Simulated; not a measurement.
# O4F4Sb4, r2SCAN: a self-consistent calculation at fixed positions

Program: an electronic-structure code (development build), plane waves with its own PAW datasets. The cell is a slab in vacuum. It was generated, and needn't be a real material.

## Input

Lengths are in Å, energies in eV and positions fractional. Keys for the starting density, mixing and convergence are left out.

```yaml
crystal:
  lattice:
    - [4.076034, 0.0, 0.0]
    - [0.330017, -8.456254, 0.0]
    - [0.0, 0.0, 21.8147877]
  atoms:
    - { symbol: O, position: [0.768836, 0.058555, 0.40270435] }
    - { symbol: O, position: [0.276213, 0.451913, 0.52507756] }
    - { symbol: O, position: [0.748319, 0.5653, 0.48159709] }
    - { symbol: O, position: [0.264288, 0.950117, 0.60090199] }
    - { symbol: F, position: [0.266552, 0.273226, 0.38964395] }
    - { symbol: F, position: [0.774506, 0.239507, 0.51298224] }
    - { symbol: F, position: [0.259658, 0.766851, 0.49043079] }
    - { symbol: F, position: [0.779561, 0.742735, 0.61035605] }
    - { symbol: Sb, position: [0.250232, 0.079202, 0.43146151] }
    - { symbol: Sb, position: [0.771048, 0.434597, 0.55339998] }
    - { symbol: Sb, position: [0.253056, 0.577554, 0.45088952] }
    - { symbol: Sb, position: [0.767752, 0.937843, 0.57033189] }
kpoints:
  mp_grid: { grid: [5, 2, 1], shift: [0.5, 0.5, 0.0] }
magnetization:
  spin_polarized: false
scf:
  occupations: { method: fermi_dirac }
  lower_state_search: "off"
hamiltonian:
  pseudopotentials: { kind: paw }
  xc: r2scan
efield:
  axis: 3
  dipole_correction: true
basis:
  ecutwfc: 500
```

## Result

- Free energy: -31506.0109 eV per cell, -2625.5009 eV per atom (its zero depends on the PAW datasets)
- Energy extrapolated to zero smearing: -31506.0109 eV per cell
- Valence electrons: 112
- k-points at the start of the run: 5
- Spin: not polarised

Electrons near each atom are the smooth valence density's integral over a sphere (radii in Å: O 0.95, F 0.96, Sb 1.40). The spheres may overlap, only waves up to 11 Å⁻¹ are summed, and the values aren't ionic charges.

| Atom | Electrons |
|---|---|
| O 1 | 5.60 |
| O 2 | 5.85 |
| O 3 | 5.85 |
| O 4 | 5.58 |
| F 5 | 6.76 |
| F 6 | 6.80 |
| F 7 | 6.83 |
| F 8 | 6.77 |
| Sb 9 | 13.11 |
| Sb 10 | 13.55 |
| Sb 11 | 13.62 |
| Sb 12 | 13.13 |

Long-wave Fourier components of the smooth valence density, as its integral over the cell times exp(-iG·r), in electrons:

| h k l | d, Å | Re | Im |
|---|---|---|---|
| 0 0 1 | 21.815 | -101 | 1.04 |
| 0 0 2 | 10.907 | 72.0 | -1.68 |
| 0 1 0 | 8.456 | 0.11 | -0.05 |
| 0 1 1 | 7.885 | -8.17 | 0.20 |
| 0 1 -1 | 7.885 | 13.3 | -0.36 |
| 0 0 3 | 7.272 | -35.5 | 1.71 |
| 0 1 2 | 6.683 | 6.27 | 0.23 |
| 0 1 -2 | 6.683 | -25.2 | 0.65 |
| 0 1 3 | 5.513 | 5.42 | -1.30 |
| 0 1 -3 | 5.513 | 29.7 | -0.62 |
| 0 0 4 | 5.454 | 3.41 | -1.21 |
| 0 1 4 | 4.583 | -22.0 | 2.67 |
| 0 1 -4 | 4.583 | -24.7 | 0.35 |
| 0 0 5 | 4.363 | 16.1 | 0.48 |

This state isn't known to be the ground state.
